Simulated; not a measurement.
# Ni4H4Sn4Ce4, PBE: a self-consistent calculation at fixed positions

Program: an electronic-structure code (development build), plane waves with its own PAW datasets. The cell is a slab in vacuum. It was generated, and needn't be a real material.

## Input

Lengths are in Å, energies in eV and positions fractional. Keys for the starting density, mixing and convergence are left out.

```yaml
crystal:
  lattice:
    - [8.423046, 0.0, 0.0]
    - [-0.028959, 4.422386, 0.0]
    - [0.0, 0.0, 23.74283175]
  atoms:
    - { symbol: Ni, position: [0.906777, 0.270355, 0.60223812] }
    - { symbol: Ni, position: [0.097465, 0.738176, 0.42032707] }
    - { symbol: Ni, position: [0.39366, 0.737448, 0.56605307] }
    - { symbol: Ni, position: [0.605609, 0.244378, 0.44988325] }
    - { symbol: H, position: [0.097899, 0.738285, 0.48295063] }
    - { symbol: H, position: [0.922425, 0.214064, 0.52738976] }
    - { symbol: H, position: [0.595538, 0.248477, 0.37530274] }
    - { symbol: H, position: [0.402969, 0.781705, 0.64199721] }
    - { symbol: Sn, position: [0.572748, 0.280989, 0.55770551] }
    - { symbol: Sn, position: [0.404032, 0.755066, 0.4544753] }
    - { symbol: Sn, position: [0.089745, 0.769584, 0.60197497] }
    - { symbol: Sn, position: [0.92515, 0.223166, 0.39961489] }
    - { symbol: Ce, position: [0.305136, 0.235401, 0.36141816] }
    - { symbol: Ce, position: [0.672315, 0.705868, 0.35800279] }
    - { symbol: Ce, position: [0.802802, 0.668754, 0.50514348] }
    - { symbol: Ce, position: [0.206087, 0.239795, 0.50947711] }
kpoints:
  mp_grid: { grid: [2, 4, 1], shift: [0.0, 0.5, 0.0] }
magnetization:
  spin_polarized: false
scf:
  occupations: { method: methfessel_paxton, width: 0.0562 }
  lower_state_search: "off"
hamiltonian:
  pseudopotentials: { kind: paw }
  xc: pbe
efield:
  axis: 3
  dipole_correction: true
  amplitude: 0.196
basis:
  ecutwfc: 420
```

## Result

- Free energy: -73821.8237 eV per cell, -4613.8640 eV per atom (its zero depends on the PAW datasets)
- Energy extrapolated to zero smearing: -73821.8251 eV per cell
- Valence electrons: 180
- k-points at the start of the run: 4
- Spin: not polarised

Electrons near each atom are the smooth valence density's integral over a sphere (radii in Å: Ni 1.38, H 0.66, Sn 1.40, Ce 1.40). The spheres may overlap, only waves up to 11 Å⁻¹ are summed, and the values aren't ionic charges.

| Atom | Electrons |
|---|---|
| Ni 1 | 17.32 |
| Ni 2 | 17.76 |
| Ni 3 | 17.59 |
| Ni 4 | 17.65 |
| H 5 | 0.72 |
| H 6 | 0.64 |
| H 7 | 0.68 |
| H 8 | 0.54 |
| Sn 9 | 12.35 |
| Sn 10 | 12.46 |
| Sn 11 | 12.21 |
| Sn 12 | 12.33 |
| Ce 13 | 9.32 |
| Ce 14 | 9.34 |
| Ce 15 | 9.36 |
| Ce 16 | 9.37 |

Long-wave Fourier components of the smooth valence density, as the integral over the cell of the density times exp(-iG·r), in electrons:

| h k l | d, Å | Re | Im |
|---|---|---|---|
| 0 0 1 | 23.743 | -154 | -12.0 |
| 0 0 2 | 11.871 | 89.6 | 13.5 |
| 1 0 0 | 8.423 | -0.67 | -4.00 |
| 1 0 1 | 7.938 | 4.20 | 9.81 |
| 1 0 -1 | 7.938 | 1.76 | -1.85 |
| 0 0 3 | 7.914 | -19.2 | -4.51 |
| 1 0 2 | 6.870 | -11.5 | -9.50 |
| 1 0 -2 | 6.870 | -8.12 | 2.15 |
| 0 0 4 | 5.936 | -30.0 | -4.88 |
| 1 0 3 | 5.768 | 20.9 | 2.05 |
| 1 0 -3 | 5.768 | 17.9 | 3.07 |
| 1 0 4 | 4.852 | -28.4 | 7.99 |
| 1 0 -4 | 4.852 | -25.5 | -8.68 |
| 0 0 5 | 4.749 | 48.7 | 5.32 |

This state isn't known to be the ground state. Spin polarisation was switched off, and a magnetic state may lie much lower.
